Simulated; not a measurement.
# Pd4Sb4Se4, a composed functional: a self-consistent calculation at fixed positions

Program: an electronic-structure code (development build), plane waves with its own PAW datasets. The cell is strained, with displaced atoms. It was generated, and needn't be a real material.

## Input

Lengths are in Å, energies in eV and positions fractional. Keys for the starting density, mixing and convergence are left out.

```yaml
crystal:
  lattice:
    - [6.491646, 0.115317, -0.153117]
    - [0.115317, 6.704657, 0.135018]
    - [-0.153117, 0.135018, 6.370472]
  atoms:
    - { symbol: Pd, position: [0.985446, 0.980592, 0.998708] }
    - { symbol: Pd, position: [0.4893, 0.012392, 0.468358] }
    - { symbol: Pd, position: [0.50777, 0.50791, 0.996595] }
    - { symbol: Pd, position: [0.989775, 0.501575, 0.508767] }
    - { symbol: Sb, position: [0.623167, 0.640381, 0.633342] }
    - { symbol: Sb, position: [0.851268, 0.38991, 0.113284] }
    - { symbol: Sb, position: [0.124091, 0.87351, 0.37794] }
    - { symbol: Sb, position: [0.391357, 0.13591, 0.866025] }
    - { symbol: Se, position: [0.368344, 0.394658, 0.382131] }
    - { symbol: Se, position: [0.113887, 0.608293, 0.88047] }
    - { symbol: Se, position: [0.869331, 0.120091, 0.620511] }
    - { symbol: Se, position: [0.595379, 0.850044, 0.116632] }
kpoints:
  mp_grid: { grid: [3, 3, 3], shift: [0.0, 0.0, 0.0] }
magnetization:
  spin_polarized: false
scf:
  occupations: { method: fermi_dirac, width: 0.0194 }
  lower_state_search: "off"
hamiltonian:
  pseudopotentials: { kind: paw }
  xc: { exchange: r2scan, correlation: pbe }
basis:
  ecutwfc: 500
```

## Result

- Free energy: -75850.1099 eV per cell, -6320.8425 eV per atom (its zero depends on the PAW datasets)
- Energy extrapolated to zero smearing: -75850.1077 eV per cell
- Valence electrons: 196
- k-points at the start of the run: 14
- Spin: not polarised

Electrons near each atom are the smooth valence density's integral over a sphere (radii in Å: Pd 1.40, Sb 1.40, Se 1.40). The spheres may overlap, only waves up to 11 Å⁻¹ are summed, and the values aren't ionic charges.

| Atom | Electrons |
|---|---|
| Pd 1 | 17.19 |
| Pd 2 | 17.30 |
| Pd 3 | 17.52 |
| Pd 4 | 17.25 |
| Sb 5 | 12.97 |
| Sb 6 | 13.04 |
| Sb 7 | 12.98 |
| Sb 8 | 12.90 |
| Se 9 | 14.97 |
| Se 10 | 15.01 |
| Se 11 | 14.96 |
| Se 12 | 15.06 |

Long-wave Fourier components of the smooth valence density, as its integral over the cell times exp(-iG·r), in electrons:

| h k l | d, Å | Re | Im |
|---|---|---|---|
| 0 1 0 | 6.697 | -4.38 | 4.93 |
| 1 0 0 | 6.483 | -3.36 | 3.03 |
| 0 0 1 | 6.361 | 0.89 | 0.36 |
| 1 1 0 | 4.745 | -1.03 | 2.90 |
| 0 1 1 | 4.713 | -0.62 | 5.00 |
| 1 0 -1 | 4.655 | 0.53 | -3.01 |
| 1 -1 0 | 4.575 | -0.57 | 1.05 |
| 0 1 -1 | 4.517 | -6.09 | 9.15 |
| 1 0 1 | 4.434 | -4.84 | 11.1 |
| 1 -1 -1 | 3.831 | 22.3 | -0.41 |
| 1 1 -1 | 3.813 | 24.0 | -2.19 |
| 1 1 1 | 3.793 | 16.9 | -1.05 |
| 1 -1 1 | 3.607 | 18.9 | -0.75 |
| 0 2 0 | 3.349 | 50.8 | -0.88 |

This state isn't known to be the ground state.
